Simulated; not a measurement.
# N12Al2Bi2, r2SCAN: a self-consistent calculation at fixed positions

Program: an electronic-structure code (development build), plane waves with its own PAW datasets. The cell is a known structure type with other elements put in, at an estimated volume. It was generated, and needn't be a real material.

## Input

Lengths are in Å, energies in eV and positions fractional. Keys for the starting density, mixing and convergence are left out.

```yaml
crystal:
  lattice:
    - [5.744269, 0.0, 0.0]
    - [-0.945717, 5.675724, 0.0]
    - [-1.592528, -2.072574, 6.786026]
  atoms:
    - { symbol: "N", position: [0.816, 0.6264, 0.29104] }
    - { symbol: "N", position: [0.184, 0.3736, 0.70896] }
    - { symbol: Al, position: [0.7237, 0.3188, 0.1563] }
    - { symbol: Al, position: [0.2763, 0.6812, 0.8437] }
    - { symbol: Bi, position: [0.47712, 0.80311, 0.29582] }
    - { symbol: Bi, position: [0.52288, 0.19689, 0.70418] }
    - { symbol: "N", position: [0.2954, 0.54157, 0.36163] }
    - { symbol: "N", position: [0.7046, 0.45843, 0.63837] }
    - { symbol: "N", position: [0.4167, 0.24439, 0.04765] }
    - { symbol: "N", position: [0.5833, 0.75561, 0.95235] }
    - { symbol: "N", position: [0.82154, 0.15176, 0.30762] }
    - { symbol: "N", position: [0.17846, 0.84824, 0.69238] }
    - { symbol: "N", position: [0.85869, 0.26259, 0.96277] }
    - { symbol: "N", position: [0.14131, 0.73741, 0.03723] }
    - { symbol: "N", position: [0.70409, 0.93496, 0.59195] }
    - { symbol: "N", position: [0.29591, 0.06504, 0.40805] }
kpoints:
  mp_grid: { grid: [4, 4, 3], shift: [0.0, 0.0, 0.0] }
magnetization:
  spin_polarized: false
scf:
  occupations: { method: fermi_dirac, width: 0.1059 }
  lower_state_search: "off"
hamiltonian:
  pseudopotentials: { kind: paw }
  xc: r2scan
basis:
  ecutwfc: 500
```

## Result

- Free energy: -30470.1963 eV per cell, -1904.3873 eV per atom (its zero depends on the PAW datasets)
- Energy extrapolated to zero smearing: -30469.8452 eV per cell
- Valence electrons: 96
- k-points at the start of the run: 26
- Spin: not polarised

Electrons near each atom are the smooth valence density's integral over a sphere (radii in Å: N 1.02, Al 1.40, Bi 1.40). The spheres may overlap, only waves up to 11 Å⁻¹ are summed, and the values aren't ionic charges.

| Atom | Electrons |
|---|---|
| N 1 | 4.50 |
| N 2 | 4.50 |
| Al 3 | 5.04 |
| Al 4 | 5.04 |
| Bi 5 | 13.29 |
| Bi 6 | 13.29 |
| N 7 | 4.48 |
| N 8 | 4.48 |
| N 9 | 4.50 |
| N 10 | 4.50 |
| N 11 | 4.47 |
| N 12 | 4.47 |
| N 13 | 4.52 |
| N 14 | 4.52 |
| N 15 | 4.54 |
| N 16 | 4.54 |

Long-wave Fourier components of the smooth valence density, as its integral over the cell times exp(-iG·r), in electrons:

| h k l | d, Å | Re | Im |
|---|---|---|---|
| 0 0 1 | 6.786 | -6.38 | 0.00 |
| 1 0 0 | 5.454 | -23.3 | 0.00 |
| 0 1 0 | 5.428 | 4.47 | 0.00 |
| 0 1 -1 | 5.013 | -21.5 | 0.00 |
| 1 0 -1 | 4.958 | 4.85 | 0.00 |
| 1 -1 0 | 4.386 | -14.3 | 0.00 |
| 1 0 1 | 3.780 | 4.93 | 0.00 |
| 0 1 1 | 3.739 | 10.5 | 0.00 |
| 1 -1 1 | 3.714 | 11.7 | 0.00 |
| 1 1 -1 | 3.668 | 18.7 | 0.00 |
| 1 -1 -1 | 3.654 | -14.4 | 0.00 |
| 1 1 0 | 3.468 | -0.87 | 0.00 |
| 0 0 2 | 3.393 | -12.7 | 0.00 |
| 0 1 -2 | 3.350 | 9.13 | 0.00 |

This state isn't known to be the ground state.
